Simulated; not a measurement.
# Al2P2O8, PBE: a self-consistent calculation at fixed positions

Program: an electronic-structure code (development build), plane waves with its own PAW datasets. The cell is strained, with displaced atoms. It was generated, and needn't be a real material.

## Input

Lengths are in Å, energies in eV and positions fractional. Keys for the starting density, mixing and convergence are left out.

```yaml
crystal:
  lattice:
    - [3.778265, 2.433234, 0.100086]
    - [-3.794519, 2.458127, 0.00934]
    - [0.228293, 0.087433, 3.850558]
  atoms:
    - { symbol: Al, position: [0.982149, 0.996944, 0.020166] }
    - { symbol: Al, position: [0.482536, 0.501284, 0.979707] }
    - { symbol: P, position: [0.502426, 0.981978, 0.491064] }
    - { symbol: P, position: [0.99526, 0.502705, 0.496476] }
    - { symbol: O, position: [0.850878, 0.156372, 0.331138] }
    - { symbol: O, position: [0.334238, 0.675062, 0.336732] }
    - { symbol: O, position: [0.64207, 0.349854, 0.671288] }
    - { symbol: O, position: [0.148119, 0.852029, 0.656747] }
    - { symbol: O, position: [0.145598, 0.371933, 0.821756] }
    - { symbol: O, position: [0.636789, 0.868863, 0.840173] }
    - { symbol: O, position: [0.363606, 0.135115, 0.190894] }
    - { symbol: O, position: [0.894474, 0.646212, 0.177776] }
kpoints:
  mp_grid: { grid: [5, 5, 5], shift: [0.0, 0.0, 0.0] }
magnetization:
  spin_polarized: false
scf:
  occupations: { method: fermi_dirac }
  lower_state_search: "off"
hamiltonian:
  pseudopotentials: { kind: paw }
  xc: pbe
basis:
  ecutwfc: 420
```

## Result

- Free energy: -7116.5260 eV per cell, -593.0438 eV per atom (its zero depends on the PAW datasets)
- Energy extrapolated to zero smearing: -7116.5260 eV per cell
- Valence electrons: 64
- k-points at the start of the run: 63
- Spin: not polarised

Electrons near each atom are the smooth valence density's integral over a sphere (radii in Å: Al 1.40, P 1.39, O 0.95). The spheres may overlap, only waves up to 11 Å⁻¹ are summed, and the values aren't ionic charges.

| Atom | Electrons |
|---|---|
| Al 1 | 8.29 |
| Al 2 | 7.96 |
| P 3 | 12.17 |
| P 4 | 12.16 |
| O 5 | 6.47 |
| O 6 | 6.61 |
| O 7 | 6.36 |
| O 8 | 6.43 |
| O 9 | 6.24 |
| O 10 | 6.25 |
| O 11 | 6.20 |
| O 12 | 6.25 |

Long-wave Fourier components of the smooth valence density, as its integral over the cell times exp(-iG·r), in electrons:

| h k l | d, Å | Re | Im |
|---|---|---|---|
| 0 1 0 | 4.122 | 0.79 | 0.93 |
| 1 0 0 | 4.086 | 0.77 | -1.27 |
| 0 0 1 | 3.845 | -3.75 | -0.66 |
| 1 -1 0 | 3.777 | -7.61 | -0.49 |
| 1 0 1 | 2.913 | -0.71 | -0.35 |
| 0 1 -1 | 2.812 | -0.75 | 1.22 |
| 0 1 1 | 2.810 | 0.34 | -1.24 |
| 1 -1 1 | 2.796 | 5.49 | 2.91 |
| 1 0 -1 | 2.699 | 0.37 | 1.81 |
| 1 -1 -1 | 2.603 | 8.20 | -0.60 |
| 1 1 0 | 2.444 | -1.18 | 1.28 |
| 1 -2 0 | 2.247 | 0.18 | 1.71 |
| 2 -1 0 | 2.230 | -0.51 | 0.08 |
| 1 1 1 | 2.106 | -12.0 | 0.97 |

This state isn't known to be the ground state.
